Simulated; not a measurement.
# RbClO4, PBE: a self-consistent calculation at fixed positions

Program: an electronic-structure code (development build), plane waves with its own PAW datasets. The cell matches entry 1010571 of the Crystallography Open Database, at 1.012 times its volume per atom.

## Input

Lengths are in Å, energies in eV and positions fractional. Keys for the starting density, mixing and convergence are left out.

```yaml
crystal:
  lattice:
    - [0.0, 3.840776, 3.840776]
    - [3.840776, 0.0, 3.840776]
    - [3.840776, 3.840776, 0.0]
  atoms:
    - { symbol: Rb, position: [0.5, 0.5, 0.5] }
    - { symbol: Cl, position: [0.0, 0.0, 0.0] }
    - { symbol: O, position: [0.127, 0.127, 0.127] }
    - { symbol: O, position: [0.619, 0.127, 0.127] }
    - { symbol: O, position: [0.127, 0.127, 0.619] }
    - { symbol: O, position: [0.127, 0.619, 0.127] }
kpoints:
  mp_grid: { grid: [4, 4, 4], shift: [0.0, 0.0, 0.0] }
magnetization:
  spin_polarized: false
scf:
  occupations: { method: fermi_dirac }
  lower_state_search: "off"
hamiltonian:
  pseudopotentials: { kind: paw }
  xc: pbe
basis:
  ecutwfc: 420
```

## Result

- Free energy: -6607.5543 eV per cell, -1101.2591 eV per atom (its zero depends on the PAW datasets)
- Energy extrapolated to zero smearing: -6607.5539 eV per cell
- Valence electrons: 40
- k-points at the start of the run: 8
- Spin: not polarised

Electrons near each atom are the smooth valence density's integral over a sphere (radii in Å: Rb 1.40, Cl 1.28, O 0.95). The spheres may overlap, only waves up to 11 Å⁻¹ are summed, and the values aren't ionic charges.

| Atom | Electrons |
|---|---|
| Rb 1 | 7.44 |
| Cl 2 | 7.46 |
| O 3 | 5.52 |
| O 4 | 5.52 |
| O 5 | 5.52 |
| O 6 | 5.52 |

Long-wave Fourier components of the smooth valence density, as its integral over the cell times exp(-iG·r), in electrons:

| h k l | d, Å | Re | Im |
|---|---|---|---|
| 0 0 1 | 4.435 | 5.70 | -7.68 |
| 0 1 0 | 4.435 | 5.70 | -7.68 |
| 1 0 0 | 4.435 | 5.70 | -7.68 |
| 1 1 1 | 4.435 | 5.70 | 7.68 |
| 0 1 1 | 3.841 | 9.07 | 0.00 |
| 1 0 1 | 3.841 | 9.07 | 0.00 |
| 1 1 0 | 3.841 | 9.07 | 0.00 |
| 0 1 -1 | 2.716 | 6.02 | 0.00 |
| 1 0 -1 | 2.716 | 6.02 | 0.00 |
| 1 1 2 | 2.716 | 6.02 | 0.00 |
| 1 2 1 | 2.716 | 6.02 | 0.00 |
| 1 -1 0 | 2.716 | 6.02 | 0.00 |
| 2 1 1 | 2.716 | 6.02 | 0.00 |
| 0 1 2 | 2.316 | -5.86 | -5.04 |

This state isn't known to be the ground state.
